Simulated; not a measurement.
# Nb2S8Cu2Cs4, PBE: a self-consistent calculation at fixed positions

Program: an electronic-structure code (development build), plane waves with its own PAW datasets. The cell is a slab in vacuum. It was generated, and needn't be a real material.

## Input

Lengths are in Å, energies in eV and positions fractional. Keys for the starting density, mixing and convergence are left out.

```yaml
crystal:
  lattice:
    - [14.648437, 0.0, 0.0]
    - [0.061075, 5.685481, 0.0]
    - [0.0, 0.0, 21.31685974]
  atoms:
    - { symbol: Nb, position: [0.133529, 0.083383, 0.49203624] }
    - { symbol: Nb, position: [0.637103, 0.395212, 0.49678624] }
    - { symbol: S, position: [0.191188, 0.380569, 0.58840226] }
    - { symbol: S, position: [0.249581, 0.877055, 0.46306212] }
    - { symbol: S, position: [0.083761, 0.437451, 0.41747306] }
    - { symbol: S, position: [0.989699, 0.921184, 0.53294775] }
    - { symbol: S, position: [0.591408, 0.116297, 0.40745226] }
    - { symbol: S, position: [0.512418, 0.618715, 0.52008709] }
    - { symbol: S, position: [0.674327, 0.157549, 0.5807641] }
    - { symbol: S, position: [0.75978, 0.566975, 0.46937533] }
    - { symbol: Cu, position: [0.125458, 0.685358, 0.49561665] }
    - { symbol: Cu, position: [0.626013, 0.868871, 0.49638618] }
    - { symbol: Cs, position: [0.347354, 0.372191, 0.39714489] }
    - { symbol: Cs, position: [0.88101, 0.357673, 0.60390396] }
    - { symbol: Cs, position: [0.3941, 0.082638, 0.5940039] }
    - { symbol: Cs, position: [0.84449, 0.12533, 0.39609604] }
kpoints:
  mp_grid: { grid: [2, 3, 1], shift: [0.5, 0.5, 0.0] }
magnetization:
  spin_polarized: false
scf:
  occupations: { method: fermi_dirac }
hamiltonian:
  pseudopotentials: { kind: paw }
  xc: pbe
basis:
  ecutwfc: 420
```

## Result

- Free energy: -52266.7270 eV per cell, -3266.6704 eV per atom (its zero depends on the PAW datasets)
- Energy extrapolated to zero smearing: -52266.7250 eV per cell
- Valence electrons: 148
- k-points at the start of the run: 3
- Spin: not polarised

Electrons near each atom are the smooth valence density's integral over a sphere (radii in Å: Nb 1.40, S 1.32, Cu 1.40, Cs 1.40). The spheres may overlap, only waves up to 11 Å⁻¹ are summed, and the values aren't ionic charges.

| Atom | Electrons |
|---|---|
| Nb 1 | 11.40 |
| Nb 2 | 11.69 |
| S 3 | 5.08 |
| S 4 | 5.57 |
| S 5 | 5.22 |
| S 6 | 5.25 |
| S 7 | 5.22 |
| S 8 | 5.44 |
| S 9 | 5.35 |
| S 10 | 5.52 |
| Cu 11 | 18.82 |
| Cu 12 | 18.53 |
| Cs 13 | 6.68 |
| Cs 14 | 6.68 |
| Cs 15 | 6.68 |
| Cs 16 | 6.68 |

Long-wave Fourier components of the smooth valence density, as its integral over the cell times exp(-iG·r), in electrons:

| h k l | d, Å | Re | Im |
|---|---|---|---|
| 0 0 1 | 21.317 | -135 | -2.94 |
| 1 0 0 | 14.648 | -0.33 | 1.67 |
| 1 0 1 | 12.072 | -0.04 | -1.18 |
| 1 0 -1 | 12.072 | 0.84 | -1.63 |
| 0 0 2 | 10.658 | 103 | 4.98 |
| 1 0 2 | 8.618 | 0.39 | 0.98 |
| 1 0 -2 | 8.618 | -1.43 | 0.74 |
| 2 0 0 | 7.324 | -8.34 | -48.7 |
| 0 0 3 | 7.106 | -65.4 | -5.86 |
| 2 0 1 | 6.926 | 4.52 | 53.0 |
| 2 0 -1 | 6.926 | 9.92 | 48.8 |
| 1 0 3 | 6.393 | -0.88 | -1.60 |
| 1 0 -3 | 6.393 | 1.95 | 0.60 |
| 2 0 2 | 6.036 | 0.57 | -59.8 |

This state isn't known to be the ground state.
